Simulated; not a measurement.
# Si2P2Ta2, a composed functional: a self-consistent calculation at fixed positions

Program: an electronic-structure code (development build), plane waves with its own PAW datasets. The cell is a known structure type with other elements put in, then strained and with its atoms displaced. It was generated, and needn't be a real material.

## Input

Lengths are in Å, energies in eV and positions fractional. Keys for the starting density, mixing and convergence are left out.

```yaml
crystal:
  lattice:
    - [3.40067, -0.045244, -0.040955]
    - [-0.045244, 3.353124, 0.015763]
    - [-0.091963, 0.035396, 7.219176]
  atoms:
    - { symbol: Si, position: [0.084274, 0.027463, 0.956704] }
    - { symbol: Si, position: [0.453037, 0.53503, 0.006067] }
    - { symbol: P, position: [0.566639, 0.032288, 0.604145] }
    - { symbol: P, position: [0.94655, 0.487461, 0.381085] }
    - { symbol: Ta, position: [0.463823, 0.003182, 0.238006] }
    - { symbol: Ta, position: [0.059495, 0.542399, 0.709008] }
kpoints:
  mp_grid: { grid: [3, 3, 2], shift: [0, 0, 0] }
magnetization:
  spin_polarized: false
scf:
  occupations: { method: methfessel_paxton, width: 0.0636 }
hamiltonian:
  pseudopotentials: { kind: paw }
  xc: { exchange: pbesol, correlation: pbesol, exx: { coeff: 0.287 } }
basis:
  ecutwfc: 420
```

## Result

The hybrid ran on the mesh above. Its free energy and density were then corrected to a 5×5×3 mesh, by adding the change that a PBEsol run showed between the two meshes.

- Free energy: -22436.4688 eV per cell, -3739.4115 eV per atom (its zero depends on the PAW datasets)
- Valence electrons: 44
- k-points at the start of the run: 10
- Spin: not polarised

Electrons near each atom are the smooth valence density's integral over a sphere (radii in Å: Si 1.40, P 1.39, Ta 1.40). The spheres may overlap, only waves up to 11 Å⁻¹ are summed, and the values aren't ionic charges.

| Atom | Electrons |
|---|---|
| Si 1 | 4.47 |
| Si 2 | 4.50 |
| P 3 | 5.05 |
| P 4 | 5.00 |
| Ta 5 | 11.74 |
| Ta 6 | 11.84 |

Long-wave Fourier components of the smooth valence density, as its integral over the cell times exp(-iG·r), in electrons:

| h k l | d, Å | Re | Im |
|---|---|---|---|
| 0 0 1 | 7.217 | -2.08 | 0.09 |
| 0 0 2 | 3.609 | -10.9 | -4.33 |
| 1 0 0 | 3.399 | -0.39 | -4.13 |
| 0 1 0 | 3.352 | 0.22 | 1.30 |
| 1 0 -1 | 3.105 | -3.27 | -12.6 |
| 0 1 1 | 3.051 | 0.40 | -10.3 |
| 1 0 1 | 3.046 | -1.23 | 9.17 |
| 0 1 -1 | 3.030 | 3.72 | 10.3 |
| 1 0 -2 | 2.505 | 1.32 | 1.62 |
| 0 1 2 | 2.467 | -0.01 | -1.18 |
| 0 1 -2 | 2.445 | -1.17 | -0.95 |
| 1 0 2 | 2.444 | -0.41 | 2.93 |
| 1 -1 0 | 2.419 | -10.7 | -0.64 |
| 0 0 3 | 2.406 | 3.88 | 1.59 |

This state isn't known to be the ground state.
